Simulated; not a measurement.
# Li4Y4O8, a composed functional: a self-consistent calculation at fixed positions

Program: an electronic-structure code (development build), plane waves with its own PAW datasets. The cell is strained, with displaced atoms. It was generated, and needn't be a real material.

## Input

Lengths are in Å, energies in eV and positions fractional. Keys for the starting density, mixing and convergence are left out.

```yaml
crystal:
  lattice:
    - [6.225219, -0.002956, 0.110719]
    - [-0.002988, 6.235631, -0.054082]
    - [-2.944675, -0.046139, 5.430381]
  atoms:
    - { symbol: Li, position: [0.258571, 0.624235, 0.009127] }
    - { symbol: Li, position: [0.738591, 0.126263, 0.502857] }
    - { symbol: Li, position: [0.756031, 0.378955, 0.005788] }
    - { symbol: Li, position: [0.239295, 0.86111, 0.502033] }
    - { symbol: "Y", position: [0.240111, 0.13373, 0.981306] }
    - { symbol: "Y", position: [0.758631, 0.621449, 0.504031] }
    - { symbol: "Y", position: [0.75821, 0.8646, 0.984591] }
    - { symbol: "Y", position: [0.239773, 0.356943, 0.501721] }
    - { symbol: O, position: [0.002784, 0.143047, 0.203755] }
    - { symbol: O, position: [0.003922, 0.635982, 0.299424] }
    - { symbol: O, position: [0.996257, 0.852968, 0.798838] }
    - { symbol: O, position: [0.999544, 0.35923, 0.683996] }
    - { symbol: O, position: [0.446193, 0.104982, 0.753392] }
    - { symbol: O, position: [0.545976, 0.60192, 0.750481] }
    - { symbol: O, position: [0.54729, 0.893232, 0.249328] }
    - { symbol: O, position: [0.45949, 0.401123, 0.26636] }
kpoints:
  mp_grid: { grid: [3, 3, 4], shift: [0.0, 0.5, 0.5] }
magnetization:
  spin_polarized: false
scf:
  occupations: { method: fermi_dirac }
  lower_state_search: "off"
hamiltonian:
  pseudopotentials: { kind: paw }
  xc:
    exchange: { pbe: { weight: 1.0, kappa: 1.223, mu: 0.1651 } }
    correlation: pbe
basis:
  ecutwfc: 420
```

## Result

- Free energy: -20622.2440 eV per cell, -1288.8903 eV per atom (its zero depends on the PAW datasets)
- Energy extrapolated to zero smearing: -20622.2440 eV per cell
- Valence electrons: 104
- k-points at the start of the run: 18
- Spin: not polarised

Electrons near each atom are the smooth valence density's integral over a sphere (radii in Å: Li 1.40, Y 1.40, O 0.95). The spheres may overlap, only waves up to 11 Å⁻¹ are summed, and the values aren't ionic charges.

| Atom | Electrons |
|---|---|
| Li 1 | 2.82 |
| Li 2 | 2.88 |
| Li 3 | 2.86 |
| Li 4 | 2.91 |
| Y 5 | 9.01 |
| Y 6 | 9.12 |
| Y 7 | 9.06 |
| Y 8 | 9.15 |
| O 9 | 5.68 |
| O 10 | 5.67 |
| O 11 | 5.70 |
| O 12 | 5.72 |
| O 13 | 5.68 |
| O 14 | 5.67 |
| O 15 | 5.62 |
| O 16 | 5.66 |

Long-wave Fourier components of the smooth valence density, as the integral over the cell of the density times exp(-iG·r), in electrons:

| h k l | d, Å | Re | Im |
|---|---|---|---|
| 0 1 0 | 6.235 | -1.02 | -0.42 |
| 1 0 0 | 5.525 | 2.84 | -0.10 |
| 0 0 1 | 5.481 | -1.24 | 1.59 |
| 1 0 -1 | 5.300 | -0.47 | 0.24 |
| 1 -1 0 | 4.154 | 18.6 | -0.63 |
| 0 1 -1 | 4.152 | 17.9 | 0.24 |
| 1 1 0 | 4.117 | -18.6 | -1.10 |
| 0 1 1 | 4.082 | 17.6 | 2.60 |
| 1 1 -1 | 4.055 | 0.17 | 1.88 |
| 1 -1 -1 | 4.022 | -0.55 | -1.48 |
| 1 0 1 | 3.219 | -0.19 | 0.15 |
| 0 2 0 | 3.118 | -1.41 | -0.31 |
| 2 0 -1 | 3.110 | 0.50 | 2.57 |
| 1 0 -2 | 3.086 | 3.79 | 1.75 |

This state isn't known to be the ground state.
